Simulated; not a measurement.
# I3As12O18K3, PBE: a self-consistent calculation at fixed positions

Program: an electronic-structure code (development build), plane waves with its own PAW datasets. The cell is a slab in vacuum. It was generated, and needn't be a real material.

## Input

Lengths are in Å, energies in eV and positions fractional. Keys for the starting density, mixing and convergence are left out.

```yaml
crystal:
  lattice:
    - [9.153756, 0.0, 0.0]
    - [-0.304595, -5.421136, 0.0]
    - [0.0, 0.0, 29.22745929]
  atoms:
    - { symbol: I, position: [0.999811, 0.069708, 0.29082241] }
    - { symbol: I, position: [0.018687, 0.634978, 0.44649486] }
    - { symbol: I, position: [0.035494, 0.099823, 0.60403936] }
    - { symbol: As, position: [0.228609, 0.578202, 0.34354179] }
    - { symbol: As, position: [0.251755, 0.077698, 0.5035191] }
    - { symbol: As, position: [0.265612, 0.583922, 0.64957699] }
    - { symbol: As, position: [0.226669, 0.088084, 0.40263284] }
    - { symbol: As, position: [0.246297, 0.602366, 0.55278738] }
    - { symbol: As, position: [0.275157, 0.101002, 0.70328948] }
    - { symbol: As, position: [0.792718, 0.577934, 0.34568163] }
    - { symbol: As, position: [0.815378, 0.087837, 0.50358878] }
    - { symbol: As, position: [0.830575, 0.602644, 0.65395236] }
    - { symbol: As, position: [0.7998, 0.088947, 0.39869231] }
    - { symbol: As, position: [0.80804, 0.601947, 0.54949074] }
    - { symbol: As, position: [0.833157, 0.074824, 0.7091776] }
    - { symbol: O, position: [0.349409, 0.853378, 0.36846178] }
    - { symbol: O, position: [0.360343, 0.352589, 0.52834842] }
    - { symbol: O, position: [0.372432, 0.872051, 0.68239229] }
    - { symbol: O, position: [0.332448, 0.331841, 0.36946915] }
    - { symbol: O, position: [0.371068, 0.853486, 0.52252159] }
    - { symbol: O, position: [0.376534, 0.358837, 0.67984782] }
    - { symbol: O, position: [0.328341, 0.593165, 0.29205392] }
    - { symbol: O, position: [0.344098, 0.12877, 0.44956988] }
    - { symbol: O, position: [0.358005, 0.611666, 0.60240489] }
    - { symbol: O, position: [0.677394, 0.575031, 0.29339457] }
    - { symbol: O, position: [0.702111, 0.091935, 0.44845925] }
    - { symbol: O, position: [0.716229, 0.598954, 0.60041532] }
    - { symbol: O, position: [0.686504, 0.35412, 0.37272969] }
    - { symbol: O, position: [0.71484, 0.83312, 0.52226135] }
    - { symbol: O, position: [0.72015, 0.356483, 0.68003502] }
    - { symbol: O, position: [0.685398, 0.829243, 0.37387307] }
    - { symbol: O, position: [0.707805, 0.333305, 0.52304207] }
    - { symbol: O, position: [0.725266, 0.869787, 0.68198094] }
    - { symbol: K, position: [0.515618, 0.08042, 0.29499714] }
    - { symbol: K, position: [0.523717, 0.553575, 0.44774401] }
    - { symbol: K, position: [0.548596, 0.094316, 0.60452374] }
kpoints:
  mp_grid: { grid: [2, 4, 1], shift: [0.5, 0.0, 0.0] }
magnetization:
  spin_polarized: false
scf:
  occupations: { method: fermi_dirac }
  lower_state_search: "off"
hamiltonian:
  pseudopotentials: { kind: paw }
  xc: pbe
efield:
  axis: 3
  dipole_correction: true
basis:
  ecutwfc: 420
```

## Result

- Free energy: -95630.1886 eV per cell, -2656.3941 eV per atom (its zero depends on the PAW datasets)
- Energy extrapolated to zero smearing: -95629.9310 eV per cell
- Valence electrons: 366
- k-points at the start of the run: 4
- Spin: not polarised

Electrons near each atom are the smooth valence density's integral over a sphere (radii in Å: I 1.40, As 1.40, O 0.95, K 1.40). The spheres may overlap, only waves up to 11 Å⁻¹ are summed, and the values aren't ionic charges.

| Atom | Electrons |
|---|---|
| I 1 | 14.97 |
| I 2 | 15.09 |
| I 3 | 15.08 |
| As 4 | 14.77 |
| As 5 | 14.99 |
| As 6 | 15.18 |
| As 7 | 14.72 |
| As 8 | 14.66 |
| As 9 | 14.98 |
| As 10 | 14.98 |
| As 11 | 15.13 |
| As 12 | 14.57 |
| As 13 | 14.92 |
| As 14 | 15.41 |
| As 15 | 14.63 |
| O 16 | 5.57 |
| O 17 | 5.67 |
| O 18 | 5.75 |
| O 19 | 5.70 |
| O 20 | 5.72 |
| O 21 | 5.74 |
| O 22 | 5.54 |
| O 23 | 5.82 |
| O 24 | 5.96 |
| O 25 | 5.47 |
| O 26 | 5.79 |
| O 27 | 5.81 |
| O 28 | 5.76 |
| O 29 | 5.89 |
| O 30 | 5.63 |
| O 31 | 5.67 |
| O 32 | 5.77 |
| O 33 | 5.79 |
| K 34 | 7.78 |
| K 35 | 7.81 |
| K 36 | 7.79 |

Long-wave Fourier components of the smooth valence density, as the integral over the cell of the density times exp(-iG·r), in electrons:

| h k l | d, Å | Re | Im |
|---|---|---|---|
| 0 0 1 | 29.227 | -250 | 3.02 |
| 0 0 2 | 14.614 | 29.8 | -2.35 |
| 0 0 3 | 9.742 | 78.5 | -2.10 |
| 1 0 0 | 9.139 | 9.35 | 1.53 |
| 1 0 1 | 8.723 | -4.91 | -2.68 |
| 1 0 -1 | 8.723 | -6.87 | 1.68 |
| 1 0 2 | 7.749 | -1.76 | -0.07 |
| 1 0 -2 | 7.749 | 3.51 | -1.02 |
| 0 0 4 | 7.307 | -27.3 | 2.87 |
| 1 0 3 | 6.665 | 2.70 | 1.56 |
| 1 0 -3 | 6.665 | -3.56 | -3.37 |
| 0 0 5 | 5.846 | -48.3 | 9.31 |
| 1 0 4 | 5.707 | -0.35 | 2.53 |
| 1 0 -4 | 5.707 | 0.90 | 3.91 |

This state isn't known to be the ground state.
